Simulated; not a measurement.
# IrLuBa2O6, PBE +U: a self-consistent calculation at fixed positions

Program: an electronic-structure code (development build), plane waves with its own PAW datasets. The cell is a known structure type with other elements put in, at an estimated volume. It was generated, and needn't be a real material.

## Input

Lengths are in Å, energies in eV and positions fractional. Keys for the starting density, mixing and convergence are left out.

```yaml
crystal:
  lattice:
    - [0.0, 4.16776837, 4.16776837]
    - [4.16776837, 0.0, 4.16776837]
    - [4.16776837, 4.16776837, 0.0]
  atoms:
    - { symbol: Ir, position: [0.0, 0.0, 0.0], spin: 4.0 }
    - { symbol: Lu, position: [0.5, 0.5, 0.5] }
    - { symbol: Ba, position: [0.25, 0.25, 0.25] }
    - { symbol: Ba, position: [0.75, 0.75, 0.75] }
    - { symbol: O, position: [0.763930215, 0.236069785, 0.236069785] }
    - { symbol: O, position: [0.236069785, 0.763930215, 0.763930215] }
    - { symbol: O, position: [0.236069785, 0.763930215, 0.236069785] }
    - { symbol: O, position: [0.763930215, 0.236069785, 0.763930215] }
    - { symbol: O, position: [0.236069785, 0.236069785, 0.763930215] }
    - { symbol: O, position: [0.763930215, 0.763930215, 0.236069785] }
kpoints:
  mp_grid: { grid: [4, 4, 4], shift: [0.0, 0.0, 0.0] }
magnetization:
  spin_polarized: true
scf:
  occupations: { method: fermi_dirac }
hamiltonian:
  pseudopotentials: { kind: paw }
  xc: pbe
  hubbard:
    projectors: all-electron-ortho-atomic
    sites: [{ species: Ir, l: d, u_eff: 1.56 }]
basis:
  ecutwfc: 420
```

## Result

- Free energy: -41978.9645 eV per cell, -4197.8965 eV per atom (its zero depends on the PAW datasets)
- Energy extrapolated to zero smearing: -41978.9131 eV per cell
- Valence electrons: 98
- k-points at the start of the run: 8
- Spin: collinear
- Total spin moment of the cell: about 2.0 μB

Electrons near each atom are the smooth valence density's integral over a sphere (radii in Å: Ir 1.40, Lu 1.40, Ba 1.40, O 0.95). The spheres may overlap, only waves up to 11 Å⁻¹ are summed, and the values aren't ionic charges. The spin moments are the program's own, from other spheres that don't overlap.

| Atom | Electrons | Spin moment, μB |
|---|---|---|
| Ir 1 | 16.64 | 0.77 |
| Lu 2 | 23.22 | 0.01 |
| Ba 3 | 7.37 | 0.01 |
| Ba 4 | 7.37 | 0.01 |
| O 5 | 5.70 | 0.12 |
| O 6 | 5.70 | 0.12 |
| O 7 | 5.70 | 0.12 |
| O 8 | 5.70 | 0.12 |
| O 9 | 5.70 | 0.12 |
| O 10 | 5.70 | 0.12 |

Eigenvalues of the Hubbard occupation matrices (spin up; spin down):

- Ir 1 5d: 0.49 0.49 0.98 0.98 0.98; 0.47 0.47 0.66 0.66 0.66

Long-wave Fourier components of the smooth valence density, as its integral over the cell times exp(-iG·r), in electrons:

| h k l | d, Å | Re | Im |
|---|---|---|---|
| 0 0 1 | 4.812 | -4.86 | 0.00 |
| 0 1 0 | 4.812 | -4.86 | 0.00 |
| 1 0 0 | 4.812 | -4.86 | 0.00 |
| 1 1 1 | 4.812 | -4.86 | 0.00 |
| 0 1 1 | 4.168 | 32.1 | 0.00 |
| 1 0 1 | 4.168 | 32.1 | 0.00 |
| 1 1 0 | 4.168 | 32.1 | 0.00 |
| 0 1 -1 | 2.947 | 24.5 | 0.00 |
| 1 0 -1 | 2.947 | 24.5 | 0.00 |
| 1 1 2 | 2.947 | 24.5 | 0.00 |
| 1 2 1 | 2.947 | 24.5 | 0.00 |
| 1 -1 0 | 2.947 | 24.5 | 0.00 |
| 2 1 1 | 2.947 | 24.5 | 0.00 |
| 0 1 2 | 2.513 | -8.00 | 0.00 |

This state isn't known to be the ground state.
